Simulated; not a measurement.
# Au3Cd3S3, a composed functional: a self-consistent calculation at fixed positions

Program: an electronic-structure code (development build), plane waves with its own PAW datasets. The cell is a known structure type with other elements put in, at an estimated volume. It was generated, and needn't be a real material.

## Input

Lengths are in Å, energies in eV and positions fractional. Keys for the starting density, mixing and convergence are left out.

```yaml
crystal:
  lattice:
    - [7.336994, 0.0, 0.0]
    - [-3.668497, 6.354024, 0.0]
    - [0.0, 0.0, 3.842384]
  atoms:
    - { symbol: Au, position: [0.0, 0.0, 0.0] }
    - { symbol: Cd, position: [0.7487, 0.0, 0.5] }
    - { symbol: Cd, position: [0.2513, 0.2513, 0.5] }
    - { symbol: Cd, position: [0.0, 0.7487, 0.5] }
    - { symbol: Au, position: [0.3333, 0.6667, 0.5] }
    - { symbol: Au, position: [0.6667, 0.3333, 0.5] }
    - { symbol: S, position: [0.40834, 0.0, 0.0] }
    - { symbol: S, position: [0.59166, 0.59166, 0.0] }
    - { symbol: S, position: [0.0, 0.40834, 0.0] }
kpoints:
  mp_grid: { grid: [3, 3, 5], shift: [0.0, 0.0, 0.0] }
magnetization:
  spin_polarized: false
scf:
  occupations: { method: fermi_dirac, width: 0.0174 }
  lower_state_search: "off"
hamiltonian:
  pseudopotentials: { kind: paw }
  xc:
    exchange: { pbe: { weight: 1.0, kappa: 0.484, mu: 0.1994 } }
    correlation: pbesol
basis:
  ecutwfc: 420
```

## Result

- Free energy: -66762.9815 eV per cell, -7418.1091 eV per atom (its zero depends on the PAW datasets)
- Energy extrapolated to zero smearing: -66762.9787 eV per cell
- Valence electrons: 135
- k-points at the start of the run: 12
- Spin: not polarised

Electrons near each atom are the smooth valence density's integral over a sphere (radii in Å: Au 1.40, Cd 1.40, S 1.32). The spheres may overlap, only waves up to 11 Å⁻¹ are summed, and the values aren't ionic charges.

| Atom | Electrons |
|---|---|
| Au 1 | 18.00 |
| Cd 2 | 18.75 |
| Cd 3 | 18.75 |
| Cd 4 | 18.75 |
| Au 5 | 17.71 |
| Au 6 | 17.71 |
| S 7 | 5.03 |
| S 8 | 5.03 |
| S 9 | 5.03 |

Long-wave Fourier components of the smooth valence density, as its integral over the cell times exp(-iG·r), in electrons:

| h k l | d, Å | Re | Im |
|---|---|---|---|
| 0 1 0 | 6.354 | 14.3 | 0.00 |
| 1 0 0 | 6.354 | 14.3 | 0.00 |
| 1 -1 0 | 6.354 | 14.3 | 0.00 |
| 0 0 1 | 3.842 | -49.3 | 0.00 |
| 1 1 0 | 3.668 | 21.2 | 23.4 |
| 1 -2 0 | 3.668 | 21.2 | 23.4 |
| 2 -1 0 | 3.668 | 21.2 | -23.4 |
| 0 1 1 | 3.288 | 9.17 | 0.00 |
| 0 1 -1 | 3.288 | 9.17 | 0.00 |
| 1 0 1 | 3.288 | 9.17 | 0.00 |
| 1 0 -1 | 3.288 | 9.17 | 0.00 |
| 1 -1 1 | 3.288 | 9.18 | 0.00 |
| 1 -1 -1 | 3.288 | 9.18 | 0.00 |
| 0 2 0 | 3.177 | -8.80 | 0.00 |

This state isn't known to be the ground state.
